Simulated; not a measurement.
# NiO3Ca2, PBE +U with spin-orbit coupling: a self-consistent calculation at fixed positions

Program: an electronic-structure code (development build), plane waves with its own PAW datasets. The cell is a known structure type with other elements put in, then strained and with its atoms displaced. It was generated, and needn't be a real material.

## Input

Lengths are in Å, energies in eV and positions fractional. Keys for the starting density, mixing and convergence are left out.

```yaml
crystal:
  lattice:
    - [2.500421, 2.260846, 0.052602]
    - [2.508014, -2.268898, -0.011182]
    - [1.498828, -0.152764, -11.190723]
  atoms:
    - { symbol: Ni, position: [0.713085, 0.698129, 0.499272], spin: 2, spin_axis: [0.13274, -0.01353, -0.99106] }
    - { symbol: O, position: [0.173813, 0.211824, 0.499244] }
    - { symbol: O, position: [0.830576, 0.837235, 0.323312] }
    - { symbol: Ca, position: [0.316312, 0.301607, 0.271181] }
    - { symbol: Ca, position: [0.179611, 0.20348, 0.721701] }
    - { symbol: O, position: [0.724549, 0.724845, 0.660957] }
kpoints:
  mp_grid: { grid: [5, 5, 2], shift: [0.5, 0.0, 0.5] }
magnetization:
  noncollinear: true
  spin_orbit: true
scf:
  occupations: { method: fermi_dirac, width: 0.0183 }
hamiltonian:
  pseudopotentials: { kind: paw_fr }
  xc: pbe
  hubbard:
    projectors: all-electron-ortho-atomic
    sites: [{ species: Ni, l: d, u_eff: 3.13 }]
basis:
  ecutwfc: 420
```

## Result

- Free energy: -11177.4392 eV per cell, -1862.9065 eV per atom (its zero depends on the PAW datasets)
- Energy extrapolated to zero smearing: -11177.4383 eV per cell
- Valence electrons: 56
- k-points at the start of the run: 50
- Spin: spinor wavefunctions
- Total spin moment of the cell: about (1.7, -0.2, -0.1) μB

Electrons near each atom are the smooth valence density's integral over a sphere (radii in Å: Ni 1.38, O 0.95, Ca 1.40). The spheres may overlap, only waves up to 11 Å⁻¹ are summed, and the values aren't ionic charges. The spin moments are the program's own, under a smooth weight round each atom that overlaps its neighbours', so an atom can show some of a neighbour's spin and they needn't add up to the total.

| Atom | Electrons | Spin moment (x, y, z), μB |
|---|---|---|
| Ni 1 | 17.44 | 1.48, -0.15, -0.07 |
| O 2 | 5.49 | 0.14, -0.01, -0.01 |
| O 3 | 5.62 | 0.04, 0.00, 0.00 |
| Ca 4 | 8.52 | 0.00, 0.00, 0.00 |
| Ca 5 | 8.50 | 0.01, 0.00, 0.00 |
| O 6 | 5.65 | 0.08, -0.01, 0.00 |

Eigenvalues of the Hubbard occupation matrices (spin and orbital together):

- Ni 1 3d: 0.14 0.25 0.92 0.99 0.99 0.99 0.99 1.00 1.00 1.00

Long-wave Fourier components of the smooth valence density, as its integral over the cell times exp(-iG·r), in electrons:

| h k l | d, Å | Re | Im |
|---|---|---|---|
| 0 0 1 | 11.200 | -32.3 | -0.47 |
| 0 0 2 | 5.600 | 0.66 | -1.06 |
| 0 0 3 | 3.733 | -3.34 | 1.69 |
| 1 0 0 | 3.348 | 0.73 | 7.39 |
| 0 1 0 | 3.347 | -1.78 | 5.97 |
| 0 1 1 | 3.302 | 2.29 | -10.4 |
| 1 0 1 | 3.265 | -0.06 | -9.76 |
| 1 0 -1 | 3.153 | 0.56 | -13.9 |
| 0 1 -1 | 3.119 | 2.83 | -11.5 |
| 0 1 2 | 3.014 | -3.74 | 15.6 |
| 1 0 2 | 2.957 | -1.70 | 15.2 |
| 0 0 4 | 2.800 | 22.3 | 0.37 |
| 1 0 -2 | 2.796 | -2.41 | 12.9 |
| 0 1 -2 | 2.749 | -4.38 | 12.1 |

This state isn't known to be the ground state.
